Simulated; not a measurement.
# Cl8Zr2, r2SCAN: a self-consistent calculation at fixed positions

Program: an electronic-structure code (development build), plane waves with its own PAW datasets. The cell is disordered. It was generated, and needn't be a real material.

## Input

Lengths are in Å, energies in eV and positions fractional. Keys for the starting density, mixing and convergence are left out.

```yaml
crystal:
  lattice:
    - [6.933693, 1.42732, -1.236227]
    - [0.111273, 6.889339, -0.073228]
    - [-0.130363, -0.773665, 6.691998]
  atoms:
    - { symbol: Cl, position: [0.283521, 0.917058, 0.140308] }
    - { symbol: Cl, position: [0.549038, 0.717599, 0.911326] }
    - { symbol: Cl, position: [0.705539, 0.962558, 0.257402] }
    - { symbol: Cl, position: [0.531549, 0.319236, 0.846716] }
    - { symbol: Zr, position: [0.077693, 0.602891, 0.74747] }
    - { symbol: Zr, position: [0.183997, 0.062194, 0.592293] }
    - { symbol: Cl, position: [0.716794, 0.346271, 0.493622] }
    - { symbol: Cl, position: [0.224753, 0.410195, 0.218773] }
    - { symbol: Cl, position: [0.925381, 0.157565, 0.984052] }
    - { symbol: Cl, position: [0.67727, 0.943966, 0.668062] }
kpoints:
  mp_grid: { grid: [3, 3, 3], shift: [0.0, 0.5, 0.5] }
magnetization:
  spin_polarized: false
scf:
  occupations: { method: methfessel_paxton, width: 0.256 }
  lower_state_search: "off"
hamiltonian:
  pseudopotentials: { kind: paw }
  xc: r2scan
basis:
  ecutwfc: 500
```

## Result

- Free energy: -17055.0920 eV per cell, -1705.5092 eV per atom (its zero depends on the PAW datasets)
- Energy extrapolated to zero smearing: -17055.0927 eV per cell
- Valence electrons: 80
- k-points at the start of the run: 14
- Spin: not polarised

Electrons near each atom are the smooth valence density's integral over a sphere (radii in Å: Cl 1.28, Zr 1.40). The spheres may overlap, only waves up to 11 Å⁻¹ are summed, and the values aren't ionic charges.

| Atom | Electrons |
|---|---|
| Cl 1 | 6.03 |
| Cl 2 | 5.99 |
| Cl 3 | 5.97 |
| Cl 4 | 6.00 |
| Zr 5 | 9.38 |
| Zr 6 | 9.37 |
| Cl 7 | 6.01 |
| Cl 8 | 6.05 |
| Cl 9 | 6.00 |
| Cl 10 | 6.03 |

Long-wave Fourier components of the smooth valence density, as the integral over the cell of the density times exp(-iG·r), in electrons:

| h k l | d, Å | Re | Im |
|---|---|---|---|
| 1 0 0 | 6.887 | 0.17 | -2.32 |
| 0 1 0 | 6.704 | 8.92 | -4.39 |
| 0 0 1 | 6.561 | 2.13 | 11.8 |
| 1 1 0 | 5.355 | 0.59 | 0.80 |
| 1 0 -1 | 5.281 | -1.89 | -3.93 |
| 0 1 -1 | 4.899 | -0.24 | 8.59 |
| 1 1 -1 | 4.671 | 5.13 | -0.97 |
| 0 1 1 | 4.505 | -5.70 | -0.02 |
| 1 -1 0 | 4.394 | -3.36 | 5.24 |
| 1 0 1 | 4.353 | -5.23 | 0.72 |
| 1 -1 -1 | 3.770 | -6.12 | 10.5 |
| 1 1 1 | 3.770 | 1.05 | 0.52 |
| 1 -1 1 | 3.543 | 6.93 | 6.97 |
| 2 0 0 | 3.444 | -8.69 | -17.7 |

This state isn't known to be the ground state.
